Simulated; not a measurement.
# Ga2Ge2Li2, r2SCAN: a self-consistent calculation at fixed positions

Program: an electronic-structure code (development build), plane waves with its own PAW datasets. The cell is strained, with displaced atoms. It was generated, and needn't be a real material.

## Input

Lengths are in Å, energies in eV and positions fractional. Keys for the starting density, mixing and convergence are left out.

```yaml
crystal:
  lattice:
    - [4.246204, -0.005514, -0.00502]
    - [-2.127877, 3.684272, 0.000422]
    - [-0.008156, -0.003917, 6.898366]
  atoms:
    - { symbol: Ga, position: [0.322736, 0.609603, 0.064341] }
    - { symbol: Ga, position: [0.698539, 0.339827, 0.560313] }
    - { symbol: Ge, position: [0.419389, 0.754349, 0.436088] }
    - { symbol: Ge, position: [0.697041, 0.348985, 0.91941] }
    - { symbol: Li, position: [0.957928, 0.994618, 0.283933] }
    - { symbol: Li, position: [0.983836, 0.009898, 0.727935] }
kpoints:
  mp_grid: { grid: [5, 5, 3], shift: [0.5, 0.0, 0.5] }
magnetization:
  spin_polarized: false
scf:
  occupations: { method: gaussian, width: 0.0141 }
  lower_state_search: "off"
hamiltonian:
  pseudopotentials: { kind: paw }
  xc: r2scan
basis:
  ecutwfc: 500
```

## Result

- Free energy: -16597.5573 eV per cell, -2766.2596 eV per atom (its zero depends on the PAW datasets)
- Energy extrapolated to zero smearing: -16597.5573 eV per cell
- Valence electrons: 60
- k-points at the start of the run: 38
- Spin: not polarised

Electrons near each atom are the smooth valence density's integral over a sphere (radii in Å: Ga 1.40, Ge 1.40, Li 1.40). The spheres may overlap, only waves up to 11 Å⁻¹ are summed, and the values aren't ionic charges.

| Atom | Electrons |
|---|---|
| Ga 1 | 12.03 |
| Ga 2 | 12.22 |
| Ge 3 | 13.12 |
| Ge 4 | 13.04 |
| Li 5 | 2.79 |
| Li 6 | 2.65 |

Long-wave Fourier components of the smooth valence density, as the integral over the cell of the density times exp(-iG·r), in electrons:

| h k l | d, Å | Re | Im |
|---|---|---|---|
| 0 0 1 | 6.898 | -1.60 | 0.98 |
| 1 -1 0 | 3.683 | -16.4 | 3.30 |
| 0 1 0 | 3.682 | -15.1 | -0.08 |
| 1 0 0 | 3.674 | -16.6 | 6.28 |
| 0 0 2 | 3.449 | 23.0 | 2.97 |
| 1 -1 -1 | 3.251 | -11.4 | 2.02 |
| 0 1 -1 | 3.249 | -21.6 | -1.64 |
| 1 -1 1 | 3.247 | 16.4 | -2.27 |
| 1 0 -1 | 3.246 | 16.5 | -5.90 |
| 0 1 1 | 3.246 | 5.40 | -5.56 |
| 1 0 1 | 3.239 | -9.37 | -0.89 |
| 1 -1 -2 | 2.519 | -15.6 | 3.97 |
| 0 1 -2 | 2.518 | -11.7 | -2.88 |
| 1 0 -2 | 2.518 | -10.1 | 4.63 |

This state isn't known to be the ground state.
